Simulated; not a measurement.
# Sr2Cu2O4, r2SCAN: a self-consistent calculation at fixed positions

Program: an electronic-structure code (development build), plane waves with its own PAW datasets. The cell matches entry 2002258 of the Crystallography Open Database, at 1.038 times its volume per atom.

## Input

Lengths are in Å, energies in eV and positions fractional. Keys for the starting density, mixing and convergence are left out.

```yaml
crystal:
  lattice:
    - [1.80457359, 8.26408652, 0.0]
    - [1.80457359, -8.26408652, 0.0]
    - [0.0, 0.0, -3.96955571]
  atoms:
    - { symbol: Sr, position: [0.3314, 0.6686, 0.75] }
    - { symbol: Sr, position: [0.6686, 0.3314, 0.25] }
    - { symbol: Cu, position: [0.061, 0.939, 0.75], spin: 1.0 }
    - { symbol: Cu, position: [0.939, 0.061, 0.25], spin: 1.0 }
    - { symbol: O, position: [0.945, 0.055, 0.75] }
    - { symbol: O, position: [0.055, 0.945, 0.25] }
    - { symbol: O, position: [0.178, 0.822, 0.75] }
    - { symbol: O, position: [0.822, 0.178, 0.25] }
kpoints:
  mp_grid: { grid: [5, 5, 5], shift: [0.0, 0.0, 0.0] }
magnetization:
  spin_polarized: true
scf:
  occupations: { method: cold, width: 0.1268 }
hamiltonian:
  pseudopotentials: { kind: paw }
  xc: r2scan
basis:
  ecutwfc: 500
```

## Result

- Free energy: -22651.8774 eV per cell, -2831.4847 eV per atom (its zero depends on the PAW datasets)
- Energy extrapolated to zero smearing: -22651.8794 eV per cell
- Valence electrons: 82
- k-points at the start of the run: 27
- Spin: collinear
- Total spin moment of the cell: about 0.4 μB

Electrons near each atom are the smooth valence density's integral over a sphere (radii in Å: Sr 1.40, Cu 1.40, O 0.95). The spheres may overlap, only waves up to 11 Å⁻¹ are summed, and the values aren't ionic charges. The spin moments are the program's own, from other spheres that don't overlap.

| Atom | Electrons | Spin moment, μB |
|---|---|---|
| Sr 1 | 8.10 | 0.00 |
| Sr 2 | 8.10 | 0.00 |
| Cu 3 | 19.08 | 0.14 |
| Cu 4 | 19.08 | 0.14 |
| O 5 | 5.68 | 0.06 |
| O 6 | 5.68 | 0.06 |
| O 7 | 5.65 | 0.02 |
| O 8 | 5.65 | 0.02 |

Long-wave Fourier components of the smooth valence density, as its integral over the cell times exp(-iG·r), in electrons:

| h k l | d, Å | Re | Im |
|---|---|---|---|
| 1 -1 0 | 8.264 | 18.8 | 0.00 |
| 2 -2 0 | 4.132 | -5.13 | 0.00 |
| 1 -1 1 | 3.578 | 13.5 | 0.00 |
| 1 -1 -1 | 3.578 | -13.5 | 0.00 |
| 0 1 0 | 3.526 | 36.8 | 0.00 |
| 1 0 0 | 3.526 | 36.8 | 0.00 |
| 1 -2 0 | 3.019 | 16.8 | 0.00 |
| 2 -1 0 | 3.019 | 16.8 | 0.00 |
| 2 -2 1 | 2.863 | 18.9 | 0.00 |
| 2 -2 -1 | 2.863 | -18.9 | 0.00 |
| 3 -3 0 | 2.755 | -6.42 | 0.00 |
| 0 1 1 | 2.636 | -21.8 | 0.00 |
| 0 1 -1 | 2.636 | 21.8 | 0.00 |
| 1 0 1 | 2.636 | 21.8 | 0.00 |

This state isn't known to be the ground state.
